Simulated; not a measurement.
# Se2Pd, PBE: a self-consistent calculation at fixed positions

Program: an electronic-structure code (development build), plane waves with its own PAW datasets. The cell is a known structure type with other elements put in, then strained and with its atoms displaced. It was generated, and needn't be a real material.

## Input

Lengths are in Å, energies in eV and positions fractional. Keys for the starting density, mixing and convergence are left out.

```yaml
crystal:
  lattice:
    - [3.697288, 0.00938, 0.005599]
    - [-1.840521, 3.194024, -0.005238]
    - [0.007557, -0.0038, 4.986478]
  atoms:
    - { symbol: Se, position: [0.328087, 0.661372, 0.248082] }
    - { symbol: Se, position: [0.659742, 0.328142, 0.745375] }
    - { symbol: Pd, position: [0.004667, 0.00839, 0.99948] }
kpoints:
  mp_grid: { grid: [6, 6, 4], shift: [0.0, 0.0, 0.5] }
magnetization:
  spin_polarized: false
scf:
  occupations: { method: fermi_dirac, width: 0.1299 }
  lower_state_search: "off"
hamiltonian:
  pseudopotentials: { kind: paw }
  xc: pbe
basis:
  ecutwfc: 420
```

## Result

- Free energy: -17911.7460 eV per cell, -5970.5820 eV per atom (its zero depends on the PAW datasets)
- Energy extrapolated to zero smearing: -17911.7179 eV per cell
- Valence electrons: 50
- k-points at the start of the run: 72
- Spin: not polarised

Electrons near each atom are the smooth valence density's integral over a sphere (radii in Å: Se 1.40, Pd 1.40). The spheres may overlap, only waves up to 11 Å⁻¹ are summed, and the values aren't ionic charges.

| Atom | Electrons |
|---|---|
| Se 1 | 15.05 |
| Se 2 | 15.03 |
| Pd 3 | 17.62 |

Long-wave Fourier components of the smooth valence density, as the integral over the cell of the density times exp(-iG·r), in electrons:

| h k l | d, Å | Re | Im |
|---|---|---|---|
| 0 0 1 | 4.987 | 14.9 | 0.05 |
| 1 0 0 | 3.208 | 0.81 | -0.79 |
| 0 1 0 | 3.199 | 0.89 | -1.01 |
| 1 -1 0 | 3.194 | 1.01 | 0.23 |
| 1 0 1 | 2.700 | -6.72 | -1.30 |
| 1 0 -1 | 2.696 | 28.0 | -0.04 |
| 0 1 -1 | 2.694 | -6.80 | -0.81 |
| 1 -1 1 | 2.694 | 28.1 | 0.73 |
| 0 1 1 | 2.691 | 28.0 | 0.40 |
| 1 -1 -1 | 2.686 | -6.84 | 0.48 |
| 0 0 2 | 2.493 | -9.17 | -0.72 |
| 1 0 2 | 1.970 | 15.1 | 0.46 |
| 1 -1 2 | 1.969 | 14.5 | 0.56 |
| 0 1 -2 | 1.968 | 15.1 | -0.49 |

This state isn't known to be the ground state.
